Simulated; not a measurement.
# As2Ag6Se6, r2SCAN: a self-consistent calculation at fixed positions

Program: an electronic-structure code (development build), plane waves with its own PAW datasets. The cell is strained, with displaced atoms. It was generated, and needn't be a real material.

## Input

Lengths are in Å, energies in eV and positions fractional. Keys for the starting density, mixing and convergence are left out.

```yaml
crystal:
  lattice:
    - [5.637364, 3.347396, 3.010944]
    - [-5.654266, 3.360004, 3.029566]
    - [0.002468, -6.684326, 2.994479]
  atoms:
    - { symbol: As, position: [0.999826, 0.993989, 0.999031] }
    - { symbol: As, position: [0.48994, 0.508933, 0.506745] }
    - { symbol: Ag, position: [0.471463, 0.274656, 0.907212] }
    - { symbol: Ag, position: [0.924079, 0.482428, 0.278561] }
    - { symbol: Ag, position: [0.278247, 0.924332, 0.476519] }
    - { symbol: Ag, position: [0.412775, 0.777139, 0.973952] }
    - { symbol: Ag, position: [0.793813, 0.989191, 0.420215] }
    - { symbol: Ag, position: [0.967238, 0.4174, 0.781083] }
    - { symbol: Se, position: [0.585248, 0.24097, 0.28054] }
    - { symbol: Se, position: [0.273415, 0.580451, 0.237616] }
    - { symbol: Se, position: [0.260032, 0.2823, 0.596358] }
    - { symbol: Se, position: [0.778957, 0.752466, 0.078542] }
    - { symbol: Se, position: [0.748919, 0.084909, 0.775877] }
    - { symbol: Se, position: [0.09364, 0.783782, 0.749736] }
kpoints:
  mp_grid: { grid: [3, 3, 3], shift: [0.0, 0.0, 0.5] }
magnetization:
  spin_polarized: false
scf:
  occupations: { method: fermi_dirac, width: 0.0799 }
  lower_state_search: "off"
hamiltonian:
  pseudopotentials: { kind: paw }
  xc: r2scan
basis:
  ecutwfc: 500
```

## Result

- Free energy: -88223.1441 eV per cell, -6301.6531 eV per atom (its zero depends on the PAW datasets)
- Energy extrapolated to zero smearing: -88223.1440 eV per cell
- Valence electrons: 240
- k-points at the start of the run: 14
- Spin: not polarised

Electrons near each atom are the smooth valence density's integral over a sphere (radii in Å: As 1.40, Ag 1.40, Se 1.40). The spheres may overlap, only waves up to 11 Å⁻¹ are summed, and the values aren't ionic charges.

| Atom | Electrons |
|---|---|
| As 1 | 13.98 |
| As 2 | 13.89 |
| Ag 3 | 18.01 |
| Ag 4 | 17.96 |
| Ag 5 | 17.98 |
| Ag 6 | 18.02 |
| Ag 7 | 17.96 |
| Ag 8 | 17.96 |
| Se 9 | 14.96 |
| Se 10 | 15.06 |
| Se 11 | 15.15 |
| Se 12 | 15.08 |
| Se 13 | 15.06 |
| Se 14 | 15.10 |

Long-wave Fourier components of the smooth valence density, as its integral over the cell times exp(-iG·r), in electrons:

| h k l | d, Å | Re | Im |
|---|---|---|---|
| 0 0 1 | 6.698 | 1.06 | 3.59 |
| 0 1 0 | 6.676 | 1.70 | -0.56 |
| 1 0 0 | 6.652 | 1.26 | -2.52 |
| 0 1 -1 | 5.762 | -14.3 | 2.98 |
| 1 0 -1 | 5.751 | -11.5 | 3.12 |
| 1 -1 0 | 5.646 | -12.9 | -0.40 |
| 1 1 -1 | 4.397 | -3.63 | -1.53 |
| 1 -1 -1 | 4.319 | -2.30 | -1.75 |
| 1 -1 1 | 4.315 | 1.12 | 2.09 |
| 1 1 0 | 4.127 | 16.6 | 30.9 |
| 0 1 1 | 4.105 | 14.3 | 30.3 |
| 1 0 1 | 4.098 | 15.2 | 24.1 |
| 0 1 -2 | 3.484 | 26.5 | 12.0 |
| 1 0 -2 | 3.483 | -23.4 | -11.3 |

This state isn't known to be the ground state.
